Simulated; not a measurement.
# Pt6CdHg, a composed functional: a self-consistent calculation at fixed positions

Program: an electronic-structure code (development build), plane waves with its own PAW datasets. The cell is a crystal's, with a point defect. It was generated, and needn't be a real material.

## Input

Lengths are in Å, energies in eV and positions fractional. Keys for the starting density, mixing and convergence are left out.

```yaml
crystal:
  lattice:
    - [0.042711, -0.034131, 6.339397]
    - [5.183953, -3.654737, 3.22355]
    - [5.126004, 3.633217, -3.154768]
  atoms:
    - { symbol: Pt, position: [0.481689, 0.023285, 0.490204] }
    - { symbol: Pt, position: [0.956996, 0.014265, 0.482086] }
    - { symbol: Pt, position: [0.4799, 0.511897, 0.994161] }
    - { symbol: Pt, position: [0.974085, 0.517636, 0.007654] }
    - { symbol: Cd, position: [0.49016, 0.022893, 0.000732] }
    - { symbol: Pt, position: [0.490742, 0.508607, 0.463236] }
    - { symbol: Pt, position: [0.016378, 0.506885, 0.516052] }
    - { symbol: Hg, position: [0.981536, 0.021644, 0.967181] }
kpoints:
  mp_grid: { grid: [4, 3, 3], shift: [0.5, 0.5, 0.5] }
magnetization:
  spin_polarized: false
scf:
  occupations: { method: fermi_dirac }
  lower_state_search: "off"
hamiltonian:
  pseudopotentials: { kind: paw }
  xc:
    exchange: { pbe: { weight: 1.0, kappa: 1.23, mu: 0.1362 } }
    correlation: pbe
basis:
  ecutwfc: 420
```

## Result

- Free energy: -96210.9674 eV per cell, -12026.3709 eV per atom (its zero depends on the PAW datasets)
- Energy extrapolated to zero smearing: -96210.7269 eV per cell
- Valence electrons: 148
- k-points at the start of the run: 18
- Spin: not polarised

Electrons near each atom are the smooth valence density's integral over a sphere (radii in Å: Pt 1.40, Cd 1.40, Hg 1.40). The spheres may overlap, only waves up to 11 Å⁻¹ are summed, and the values aren't ionic charges.

| Atom | Electrons |
|---|---|
| Pt 1 | 16.40 |
| Pt 2 | 16.41 |
| Pt 3 | 16.40 |
| Pt 4 | 16.40 |
| Cd 5 | 18.37 |
| Pt 6 | 16.36 |
| Pt 7 | 16.37 |
| Hg 8 | 18.31 |

Long-wave Fourier components of the smooth valence density, as its integral over the cell times exp(-iG·r), in electrons:

| h k l | d, Å | Re | Im |
|---|---|---|---|
| 0 1 0 | 5.944 | 3.42 | -4.17 |
| 0 0 1 | 5.921 | 4.04 | -1.43 |
| 1 1 0 | 5.432 | -0.31 | 6.60 |
| 1 0 -1 | 5.368 | -0.65 | -5.02 |
| 0 1 1 | 5.155 | 3.44 | 3.01 |
| 1 1 -1 | 4.798 | -0.33 | -3.35 |
| 1 0 0 | 4.748 | -1.01 | 1.28 |
| 0 1 -1 | 3.627 | 3.18 | -2.36 |
| 1 2 0 | 3.535 | -0.56 | 2.30 |
| 1 1 1 | 3.505 | -0.44 | -4.18 |
| 1 0 -2 | 3.490 | -0.75 | 4.06 |
| 1 -1 -1 | 3.479 | 0.27 | -2.93 |
| 2 1 -1 | 3.169 | 5.01 | -13.8 |
| 0 2 1 | 3.110 | 3.70 | -5.03 |

This state isn't known to be the ground state.
